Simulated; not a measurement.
# Tl2Au6Rb4, PBE: a self-consistent calculation at fixed positions

Program: an electronic-structure code (development build), plane waves with its own PAW datasets. The cell is a slab in vacuum. It was generated, and needn't be a real material.

## Input

Lengths are in Å, energies in eV and positions fractional. Keys for the starting density, mixing and convergence are left out.

```yaml
crystal:
  lattice:
    - [8.632484, 0.0, 0.0]
    - [-0.002818, -6.546224, 0.0]
    - [0.0, 0.0, 15.426767]
  atoms:
    - { symbol: Tl, position: [0.562013, 0.525902, 0.225565] }
    - { symbol: Tl, position: [0.429576, 0.497338, 0.060512] }
    - { symbol: Au, position: [0.793568, 0.215221, 0.21961] }
    - { symbol: Au, position: [0.789159, 0.820843, 0.227502] }
    - { symbol: Au, position: [0.208448, 0.768166, 0.042841] }
    - { symbol: Au, position: [0.221541, 0.208494, 0.044306] }
    - { symbol: Au, position: [0.99024, 0.983509, 0.132608] }
    - { symbol: Au, position: [3.9e-05, 0.989476, 0.306325] }
    - { symbol: Rb, position: [0.350713, 0.011443, 0.218653] }
    - { symbol: Rb, position: [0.635448, 0.995014, 0.056379] }
    - { symbol: Rb, position: [0.154981, 0.521797, 0.211106] }
    - { symbol: Rb, position: [0.857642, 0.491254, 0.049338] }
kpoints:
  mp_grid: { grid: [2, 3, 1], shift: [0.0, 0.0, 0.0] }
magnetization:
  spin_polarized: false
scf:
  occupations: { method: fermi_dirac }
  lower_state_search: "off"
hamiltonian:
  pseudopotentials: { kind: paw }
  xc: pbe
basis:
  ecutwfc: 420
```

## Result

- Free energy: -114852.0776 eV per cell, -9571.0065 eV per atom (its zero depends on the PAW datasets)
- Energy extrapolated to zero smearing: -114852.0512 eV per cell
- Valence electrons: 176
- k-points at the start of the run: 4
- Spin: not polarised

Electrons near each atom are the smooth valence density's integral over a sphere (radii in Å: Tl 1.40, Au 1.40, Rb 1.40). The spheres may overlap, only waves up to 11 Å⁻¹ are summed, and the values aren't ionic charges.

| Atom | Electrons |
|---|---|
| Tl 1 | 11.36 |
| Tl 2 | 11.47 |
| Au 3 | 17.96 |
| Au 4 | 18.10 |
| Au 5 | 17.87 |
| Au 6 | 17.85 |
| Au 7 | 18.02 |
| Au 8 | 17.95 |
| Rb 9 | 7.49 |
| Rb 10 | 7.50 |
| Rb 11 | 7.50 |
| Rb 12 | 7.48 |

Long-wave Fourier components of the smooth valence density, as its integral over the cell times exp(-iG·r), in electrons:

| h k l | d, Å | Re | Im |
|---|---|---|---|
| 0 0 1 | 15.427 | 81.9 | -118 |
| 1 0 0 | 8.633 | 30.5 | -0.73 |
| 0 0 2 | 7.713 | -22.6 | -63.8 |
| 1 0 1 | 7.533 | 22.4 | -47.8 |
| 1 0 -1 | 7.533 | -16.2 | 2.87 |
| 0 1 0 | 6.546 | 29.3 | 4.03 |
| 0 1 1 | 6.026 | 4.18 | -25.8 |
| 0 1 -1 | 6.026 | -2.39 | 26.5 |
| 1 0 2 | 5.752 | -18.6 | -48.9 |
| 1 0 -2 | 5.752 | -7.61 | -44.4 |
| 1 -1 0 | 5.217 | 37.7 | 3.18 |
| 1 1 0 | 5.215 | 39.4 | 8.02 |
| 0 0 3 | 5.142 | 6.34 | 1.68 |
| 0 1 2 | 4.991 | -17.0 | -3.53 |

This state isn't known to be the ground state.
